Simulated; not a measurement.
# La4Pb2Ti10, a composed functional: a self-consistent calculation at fixed positions

Program: an electronic-structure code (development build), plane waves with its own PAW datasets. The cell is a known structure type with other elements put in, at an estimated volume. It was generated, and needn't be a real material.

## Input

Lengths are in Å, energies in eV and positions fractional. Keys for the starting density, mixing and convergence are left out.

```yaml
crystal:
  lattice:
    - [4.603785, 0.0, 0.0]
    - [2.301892, -8.508815, 0.0]
    - [0.0, 0.0, -9.270334]
  atoms:
    - { symbol: La, position: [0.7941, 0.4118, 0.75] }
    - { symbol: La, position: [0.2059, 0.5882, 0.25] }
    - { symbol: La, position: [0.0, 0.0, 0.0] }
    - { symbol: La, position: [0.0, 0.0, 0.5] }
    - { symbol: Pb, position: [0.44414, 0.11172, 0.75] }
    - { symbol: Pb, position: [0.55586, 0.88828, 0.25] }
    - { symbol: Ti, position: [0.18537, 0.62926, 0.89151], spin: 1.0 }
    - { symbol: Ti, position: [0.81463, 0.37074, 0.39151], spin: 1.0 }
    - { symbol: Ti, position: [0.81463, 0.37074, 0.10849], spin: 1.0 }
    - { symbol: Ti, position: [0.18537, 0.62926, 0.60849], spin: 1.0 }
    - { symbol: Ti, position: [0.34295, 0.3141, 0.98612], spin: 1.0 }
    - { symbol: Ti, position: [0.65705, 0.6859, 0.48612], spin: 1.0 }
    - { symbol: Ti, position: [0.65705, 0.6859, 0.01388], spin: 1.0 }
    - { symbol: Ti, position: [0.34295, 0.3141, 0.51388], spin: 1.0 }
    - { symbol: Ti, position: [0.60411, 0.79178, 0.75], spin: 1.0 }
    - { symbol: Ti, position: [0.39589, 0.20822, 0.25], spin: 1.0 }
kpoints:
  mp_grid: { grid: [4, 2, 2], shift: [0.5, 0.5, 0.5] }
magnetization:
  spin_polarized: true
scf:
  occupations: { method: fermi_dirac }
hamiltonian:
  pseudopotentials: { kind: paw }
  xc: { exchange: b88, correlation: pbe }
basis:
  ecutwfc: 420
```

## Result

- Free energy: -74047.6998 eV per cell, -4627.9812 eV per atom (its zero depends on the PAW datasets)
- Energy extrapolated to zero smearing: -74047.3234 eV per cell
- Valence electrons: 192
- k-points at the start of the run: 4
- Spin: collinear, with every site's spin moment under 0.01 μB

Electrons near each atom are the smooth valence density's integral over a sphere (radii in Å: La 1.40, Pb 1.40, Ti 1.40). The spheres may overlap, only waves up to 11 Å⁻¹ are summed, and the values aren't ionic charges.

| Atom | Electrons |
|---|---|
| La 1 | 8.36 |
| La 2 | 8.36 |
| La 3 | 8.21 |
| La 4 | 8.21 |
| Pb 5 | 12.36 |
| Pb 6 | 12.36 |
| Ti 7 | 11.03 |
| Ti 8 | 11.03 |
| Ti 9 | 11.03 |
| Ti 10 | 11.03 |
| Ti 11 | 11.02 |
| Ti 12 | 11.02 |
| Ti 13 | 11.02 |
| Ti 14 | 11.02 |
| Ti 15 | 10.94 |
| Ti 16 | 10.94 |

Long-wave Fourier components of the smooth valence density, as its integral over the cell times exp(-iG·r), in electrons:

| h k l | d, Å | Re | Im |
|---|---|---|---|
| 0 1 0 | 8.509 | -20.1 | 0.00 |
| 0 1 1 | 6.269 | -12.0 | 0.00 |
| 0 1 -1 | 6.269 | 12.0 | 0.00 |
| 0 0 2 | 4.635 | 5.05 | 0.00 |
| 1 0 0 | 4.444 | -23.1 | 0.00 |
| 1 1 0 | 4.444 | -23.1 | 0.00 |
| 0 2 0 | 4.254 | -21.4 | 0.00 |
| 0 1 2 | 4.070 | -15.8 | 0.00 |
| 0 1 -2 | 4.070 | -15.8 | 0.00 |
| 1 0 1 | 4.007 | 7.28 | 0.00 |
| 1 0 -1 | 4.007 | -7.28 | 0.00 |
| 1 1 1 | 4.007 | -7.28 | 0.00 |
| 1 1 -1 | 4.007 | 7.28 | 0.00 |
| 0 2 1 | 3.867 | 19.4 | 0.00 |

This state isn't known to be the ground state.
